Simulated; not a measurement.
# ThPb3, a composed functional: a self-consistent calculation at fixed positions

Program: an electronic-structure code (development build), plane waves with its own PAW datasets. The cell is strained, with displaced atoms. It was generated, and needn't be a real material.

## Input

Lengths are in Å, energies in eV and positions fractional. Keys for the starting density, mixing and convergence are left out.

```yaml
crystal:
  lattice:
    - [5.051822, 0.062643, 0.046056]
    - [0.062643, 4.982433, 0.028533]
    - [0.046056, 0.028533, 4.995617]
  atoms:
    - { symbol: Th, position: [0.025539, 0.020622, 0.013395] }
    - { symbol: Pb, position: [0.012472, 0.52229, 0.477511] }
    - { symbol: Pb, position: [0.487213, 0.998288, 0.477526] }
    - { symbol: Pb, position: [0.478226, 0.503917, 0.012134] }
kpoints:
  mp_grid: { grid: [4, 4, 4], shift: [0.5, 0.5, 0.5] }
magnetization:
  spin_polarized: false
scf:
  occupations: { method: gaussian, width: 0.0451 }
  lower_state_search: "off"
hamiltonian:
  pseudopotentials: { kind: paw }
  xc: { exchange: r2scan, correlation: pbesol }
basis:
  ecutwfc: 500
```

## Result

- Free energy: -49067.5439 eV per cell, -12266.8860 eV per atom (its zero depends on the PAW datasets)
- Energy extrapolated to zero smearing: -49067.5424 eV per cell
- Valence electrons: 54
- k-points at the start of the run: 32
- Spin: not polarised

Electrons near each atom are the smooth valence density's integral over a sphere (radii in Å: Th 1.40, Pb 1.40). The spheres may overlap, only waves up to 11 Å⁻¹ are summed, and the values aren't ionic charges.

| Atom | Electrons |
|---|---|
| Th 1 | 8.44 |
| Pb 2 | 12.06 |
| Pb 3 | 12.06 |
| Pb 4 | 12.06 |

Long-wave Fourier components of the smooth valence density, as its integral over the cell times exp(-iG·r), in electrons:

| h k l | d, Å | Re | Im |
|---|---|---|---|
| 1 0 0 | 5.050 | -3.31 | -4.47 |
| 0 0 1 | 4.995 | -3.17 | -4.55 |
| 0 1 0 | 4.981 | -3.28 | 0.92 |
| 1 1 0 | 3.591 | -3.85 | 0.60 |
| 1 0 1 | 3.584 | -4.18 | -0.47 |
| 0 1 1 | 3.547 | -3.79 | -1.54 |
| 1 0 -1 | 3.519 | -3.45 | -0.85 |
| 0 1 -1 | 3.508 | -4.11 | -1.90 |
| 1 -1 0 | 3.503 | -3.92 | 0.05 |
| 1 1 1 | 2.945 | 25.1 | 0.04 |
| 1 1 -1 | 2.887 | 24.3 | -2.25 |
| 1 -1 1 | 2.874 | 24.5 | 3.12 |
| 1 -1 -1 | 2.862 | 24.5 | 0.78 |
| 2 0 0 | 2.525 | 20.2 | 0.84 |

This state isn't known to be the ground state.
